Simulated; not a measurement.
# Y2Rb2Te8, a composed functional: a self-consistent calculation at fixed positions

Program: an electronic-structure code (development build), plane waves with its own PAW datasets. The cell is a known structure type with other elements put in, at an estimated volume, with no exact symmetry. It was generated, and needn't be a real material.

## Input

Lengths are in Å, energies in eV and positions fractional. Keys for the starting density, mixing and convergence are left out.

```yaml
crystal:
  lattice:
    - [6.72208475, -0.00871348, 0.00714132]
    - [-0.00871348, 6.74086226, -0.01087893]
    - [0.00934055, -0.01423095, 8.8153717]
  atoms:
    - { symbol: "Y", position: [0.264078, 0.23618, 0.487782] }
    - { symbol: "Y", position: [0.76031, 0.752554, 0.477974] }
    - { symbol: Rb, position: [0.225189, 0.239135, 0.972425] }
    - { symbol: Rb, position: [0.774929, 0.746383, 0.015192] }
    - { symbol: Te, position: [0.620502, 0.110682, 0.285659] }
    - { symbol: Te, position: [0.390507, 0.601655, 0.313937] }
    - { symbol: Te, position: [0.887927, 0.370101, 0.313693] }
    - { symbol: Te, position: [0.073357, 0.897541, 0.297743] }
    - { symbol: Te, position: [0.64663, 0.410273, 0.72516] }
    - { symbol: Te, position: [0.372943, 0.899099, 0.725223] }
    - { symbol: Te, position: [0.935975, 0.117498, 0.696454] }
    - { symbol: Te, position: [0.114185, 0.593603, 0.729452] }
kpoints:
  mp_grid: { grid: [3, 3, 2], shift: [0.0, 0.5, 0.5] }
magnetization:
  spin_polarized: false
scf:
  occupations: { method: cold, width: 0.1132 }
  lower_state_search: "off"
hamiltonian:
  pseudopotentials: { kind: paw }
  xc: { exchange: { pbe: 0.56, b88: 0.44 }, correlation: pbe }
basis:
  ecutwfc: 420
```

## Result

- Free energy: -70179.0442 eV per cell, -5848.2537 eV per atom (its zero depends on the PAW datasets)
- Energy extrapolated to zero smearing: -70179.0389 eV per cell
- Valence electrons: 168
- k-points at the start of the run: 9
- Spin: not polarised

Electrons near each atom are the smooth valence density's integral over a sphere (radii in Å: Y 1.40, Rb 1.40, Te 1.40). The spheres may overlap, only waves up to 11 Å⁻¹ are summed, and the values aren't ionic charges.

| Atom | Electrons |
|---|---|
| Y 1 | 8.85 |
| Y 2 | 8.86 |
| Rb 3 | 7.51 |
| Rb 4 | 7.49 |
| Te 5 | 14.28 |
| Te 6 | 14.15 |
| Te 7 | 14.28 |
| Te 8 | 14.22 |
| Te 9 | 14.11 |
| Te 10 | 14.16 |
| Te 11 | 14.17 |
| Te 12 | 14.14 |

Long-wave Fourier components of the smooth valence density, as its integral over the cell times exp(-iG·r), in electrons:

| h k l | d, Å | Re | Im |
|---|---|---|---|
| 0 0 1 | 8.815 | -34.5 | 0.61 |
| 0 1 0 | 6.741 | 0.48 | -3.22 |
| 1 0 0 | 6.722 | 9.57 | 0.95 |
| 0 1 -1 | 5.363 | -0.42 | 6.21 |
| 1 0 1 | 5.351 | 6.69 | 1.59 |
| 0 1 1 | 5.346 | 0.48 | -1.86 |
| 1 0 -1 | 5.340 | -10.0 | -3.55 |
| 1 -1 0 | 4.766 | -7.10 | -0.69 |
| 1 1 0 | 4.754 | 13.7 | -6.01 |
| 0 0 2 | 4.408 | -56.5 | 15.6 |
| 1 -1 1 | 4.199 | 7.38 | -6.65 |
| 1 -1 -1 | 4.186 | -0.65 | 1.32 |
| 1 1 -1 | 4.186 | -21.1 | 4.60 |
| 1 1 1 | 4.183 | 2.11 | 0.14 |

This state isn't known to be the ground state.
